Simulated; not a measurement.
# Bi4Fe4O12, PBE +U: a self-consistent calculation at fixed positions

Program: an electronic-structure code (development build), plane waves with its own PAW datasets. The cell matches entry 4333972 of the Crystallography Open Database, at 0.992 times its volume per atom.

## Input

Lengths are in Å, energies in eV and positions fractional. Keys for the starting density, mixing and convergence are left out.

```yaml
crystal:
  lattice:
    - [11.12485749, 0.0, 0.0]
    - [2.78126424, 4.87766024, 0.0]
    - [2.78131411, 1.58669205, 4.54857639]
  atoms:
    - { symbol: Bi, position: [0.174385, 0.54186, 0.19567] }
    - { symbol: Bi, position: [0.674385, 0.54186, 0.19567] }
    - { symbol: Bi, position: [0.42445, 0.0422, 0.6957] }
    - { symbol: Bi, position: [0.92445, 0.0422, 0.6957] }
    - { symbol: Fe, position: [0.06535, 0.2047, 0.9721], spin: 4.0 }
    - { symbol: Fe, position: [0.56535, 0.2047, 0.9721], spin: 4.0 }
    - { symbol: Fe, position: [0.31325, 0.7033, 0.4757], spin: -4.0 }
    - { symbol: Fe, position: [0.81325, 0.7033, 0.4757], spin: -4.0 }
    - { symbol: O, position: [0.405, 0.408, 0.798] }
    - { symbol: O, position: [0.905, 0.408, 0.798] }
    - { symbol: O, position: [0.2115, 0.393, 0.648] }
    - { symbol: O, position: [0.7115, 0.393, 0.648] }
    - { symbol: O, position: [0.2325, 0.903, 0.161] }
    - { symbol: O, position: [0.7325, 0.903, 0.161] }
    - { symbol: O, position: [0.485, 0.4, 0.263] }
    - { symbol: O, position: [0.985, 0.4, 0.263] }
    - { symbol: O, position: [0.166, 0.888, 0.764] }
    - { symbol: O, position: [0.666, 0.888, 0.764] }
    - { symbol: O, position: [0.456, 0.885, 0.319] }
    - { symbol: O, position: [0.956, 0.885, 0.319] }
kpoints:
  mp_grid: { grid: [2, 4, 4], shift: [0.5, 0.0, 0.0] }
magnetization:
  spin_polarized: true
scf:
  occupations: { method: fermi_dirac }
hamiltonian:
  pseudopotentials: { kind: paw }
  xc: pbe
  hubbard:
    projectors: all-electron-ortho-atomic
    sites: [{ species: Fe, l: d, u_eff: 3.33 }]
basis:
  ecutwfc: 420
```

## Result

- Free energy: -74305.7871 eV per cell, -3715.2894 eV per atom (its zero depends on the PAW datasets)
- Energy extrapolated to zero smearing: -74305.7870 eV per cell
- Valence electrons: 196
- k-points at the start of the run: 16
- Spin: collinear
- Total spin moment of the cell: about 0.0 μB

Electrons near each atom are the smooth valence density's integral over a sphere (radii in Å: Bi 1.40, Fe 1.40, O 0.95). The spheres may overlap, only waves up to 11 Å⁻¹ are summed, and the values aren't ionic charges. The spin moments are the program's own, from other spheres that don't overlap.

| Atom | Electrons | Spin moment, μB |
|---|---|---|
| Bi 1 | 12.73 | 0.00 |
| Bi 2 | 12.73 | 0.00 |
| Bi 3 | 12.69 | 0.00 |
| Bi 4 | 12.69 | 0.00 |
| Fe 5 | 15.63 | 3.76 |
| Fe 6 | 15.63 | 3.76 |
| Fe 7 | 16.04 | -3.71 |
| Fe 8 | 16.04 | -3.71 |
| O 9 | 5.69 | 0.05 |
| O 10 | 5.69 | 0.05 |
| O 11 | 5.70 | 0.06 |
| O 12 | 5.70 | 0.06 |
| O 13 | 5.69 | -0.04 |
| O 14 | 5.69 | -0.04 |
| O 15 | 5.69 | 0.06 |
| O 16 | 5.69 | 0.06 |
| O 17 | 5.71 | -0.05 |
| O 18 | 5.71 | -0.05 |
| O 19 | 5.70 | -0.05 |
| O 20 | 5.70 | -0.05 |

Long-wave Fourier components of the smooth valence density, as its integral over the cell times exp(-iG·r), in electrons:

| h k l | d, Å | Re | Im |
|---|---|---|---|
| 0 1 0 | 4.606 | -1.27 | 1.23 |
| 2 1 1 | 4.549 | 0.91 | 0.53 |
| 2 0 0 | 4.549 | -2.14 | 0.46 |
| 0 0 1 | 4.549 | -2.07 | 0.58 |
| 0 1 1 | 3.952 | 32.9 | -15.3 |
| 2 0 1 | 3.951 | 7.32 | -36.3 |
| 2 1 0 | 3.951 | 2.59 | -34.9 |
| 2 2 1 | 2.807 | -50.4 | 27.4 |
| 2 -1 0 | 2.807 | 34.8 | 42.8 |
| 0 1 -1 | 2.807 | -14.5 | -53.3 |
| 2 1 2 | 2.781 | -8.40 | -49.6 |
| 2 0 -1 | 2.781 | 30.4 | -42.8 |
| 4 1 1 | 2.781 | -48.7 | -19.0 |
| 0 2 1 | 2.397 | 0.93 | -1.66 |

This state isn't known to be the ground state.
